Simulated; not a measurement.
# Al4O6, a composed functional: a self-consistent calculation at fixed positions

Program: an electronic-structure code (development build), plane waves with its own PAW datasets. The cell matches entry 9007634 of the Crystallography Open Database, at 1.014 times its volume per atom.

## Input

Lengths are in Å, energies in eV and positions fractional. Keys for the starting density, mixing and convergence are left out.

```yaml
crystal:
  lattice:
    - [2.38788679, 1.37864548, 4.34983163]
    - [-2.38788679, 1.37864548, 4.34983163]
    - [0.0, -2.75729096, 4.34983163]
  atoms:
    - { symbol: Al, position: [0.35228, 0.35228, 0.35228] }
    - { symbol: Al, position: [0.14772, 0.14772, 0.14772] }
    - { symbol: Al, position: [0.64772, 0.64772, 0.64772] }
    - { symbol: Al, position: [0.85228, 0.85228, 0.85228] }
    - { symbol: O, position: [0.5564, 0.9436, 0.25] }
    - { symbol: O, position: [0.25, 0.5564, 0.9436] }
    - { symbol: O, position: [0.9436, 0.25, 0.5564] }
    - { symbol: O, position: [0.4436, 0.0564, 0.75] }
    - { symbol: O, position: [0.75, 0.4436, 0.0564] }
    - { symbol: O, position: [0.0564, 0.75, 0.4436] }
kpoints:
  mp_grid: { grid: [5, 5, 5], shift: [0.5, 0.5, 0.5] }
magnetization:
  spin_polarized: false
scf:
  occupations: { method: fermi_dirac }
  lower_state_search: "off"
hamiltonian:
  pseudopotentials: { kind: paw }
  xc: { exchange: { rpw86: 0.21, slater: 0.79 }, correlation: lyp }
basis:
  ecutwfc: 420
```

## Result

- Free energy: -5380.9360 eV per cell, -538.0936 eV per atom (its zero depends on the PAW datasets)
- Energy extrapolated to zero smearing: -5380.9360 eV per cell
- Valence electrons: 48
- k-points at the start of the run: 19
- Spin: not polarised

Electrons near each atom are the smooth valence density's integral over a sphere (radii in Å: Al 1.40, O 0.95). The spheres may overlap, only waves up to 11 Å⁻¹ are summed, and the values aren't ionic charges.

| Atom | Electrons |
|---|---|
| Al 1 | 3.86 |
| Al 2 | 3.86 |
| Al 3 | 3.86 |
| Al 4 | 3.86 |
| O 5 | 5.87 |
| O 6 | 5.87 |
| O 7 | 5.87 |
| O 8 | 5.87 |
| O 9 | 5.87 |
| O 10 | 5.87 |

Long-wave Fourier components of the smooth valence density, as its integral over the cell times exp(-iG·r), in electrons:

| h k l | d, Å | Re | Im |
|---|---|---|---|
| 1 0 1 | 3.493 | -3.85 | 0.00 |
| 1 1 0 | 3.493 | -3.85 | 0.00 |
| 0 1 1 | 3.493 | -3.85 | 0.00 |
| 1 1 2 | 2.561 | 1.86 | 0.00 |
| 1 2 1 | 2.561 | 1.86 | 0.00 |
| 2 1 1 | 2.561 | 1.86 | 0.00 |
| 1 -1 0 | 2.388 | -10.6 | 0.00 |
| 0 1 -1 | 2.388 | -10.6 | 0.00 |
| 1 0 -1 | 2.388 | -10.6 | 0.00 |
| 2 2 2 | 2.175 | -20.4 | 0.00 |
| 2 0 1 | 2.093 | -16.5 | 0.00 |
| 2 1 0 | 2.093 | 16.5 | 0.00 |
| 0 1 2 | 2.093 | -16.5 | 0.00 |
| 0 2 1 | 2.093 | 16.5 | 0.00 |

This state isn't known to be the ground state.
